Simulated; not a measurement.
# Cr2Te3, r2SCAN: a self-consistent calculation at fixed positions

Program: an electronic-structure code (development build), plane waves with its own PAW datasets. The cell is a known structure type with other elements put in, then strained and with its atoms displaced. It was generated, and needn't be a real material.

## Input

Lengths are in Å, energies in eV and positions fractional. Keys for the starting density, mixing and convergence are left out.

```yaml
crystal:
  lattice:
    - [1.988154, 3.495785, -0.040431]
    - [-1.896046, 3.442607, -0.05321]
    - [-0.000275, -2.441523, 9.23512]
  atoms:
    - { symbol: Cr, position: [0.410739, 0.336814, 0.204106] }
    - { symbol: Cr, position: [0.644057, 0.612629, 0.78579] }
    - { symbol: Te, position: [0.73002, 0.880101, 0.357401] }
    - { symbol: Te, position: [0.170463, 0.27175, 0.63848] }
    - { symbol: Te, position: [0.98059, 0.014022, 0.987941] }
kpoints:
  mp_grid: { grid: [5, 5, 2], shift: [0.5, 0.0, 0.0] }
magnetization:
  spin_polarized: false
scf:
  occupations: { method: cold, width: 0.0794 }
  lower_state_search: "off"
hamiltonian:
  pseudopotentials: { kind: paw }
  xc: r2scan
basis:
  ecutwfc: 500
```

## Result

- Free energy: -27745.8373 eV per cell, -5549.1675 eV per atom (its zero depends on the PAW datasets)
- Energy extrapolated to zero smearing: -27745.8378 eV per cell
- Valence electrons: 76
- k-points at the start of the run: 26
- Spin: not polarised

Electrons near each atom are the smooth valence density's integral over a sphere (radii in Å: Cr 1.40, Te 1.40). The spheres may overlap, only waves up to 11 Å⁻¹ are summed, and the values aren't ionic charges.

| Atom | Electrons |
|---|---|
| Cr 1 | 13.29 |
| Cr 2 | 13.21 |
| Te 3 | 14.28 |
| Te 4 | 14.21 |
| Te 5 | 14.10 |

Long-wave Fourier components of the smooth valence density, as its integral over the cell times exp(-iG·r), in electrons:

| h k l | d, Å | Re | Im |
|---|---|---|---|
| 0 0 1 | 9.201 | 2.65 | 1.11 |
| 0 0 2 | 4.601 | -12.7 | 0.48 |
| 1 1 -1 | 3.452 | -6.10 | -0.14 |
| 1 0 0 | 3.399 | -0.84 | 5.09 |
| 1 1 0 | 3.341 | -7.87 | 3.25 |
| 1 0 -1 | 3.333 | 2.06 | -6.72 |
| 0 1 0 | 3.317 | 3.46 | -6.12 |
| 0 1 -1 | 3.270 | 4.54 | 8.80 |
| 1 1 -2 | 3.133 | 13.6 | -2.93 |
| 0 0 3 | 3.067 | 13.2 | 1.60 |
| 1 0 1 | 3.061 | 5.33 | 8.16 |
| 0 1 1 | 2.990 | 1.50 | -7.78 |
| 1 0 -2 | 2.922 | 42.8 | 0.28 |
| 1 1 1 | 2.900 | 43.4 | -1.26 |

This state isn't known to be the ground state.
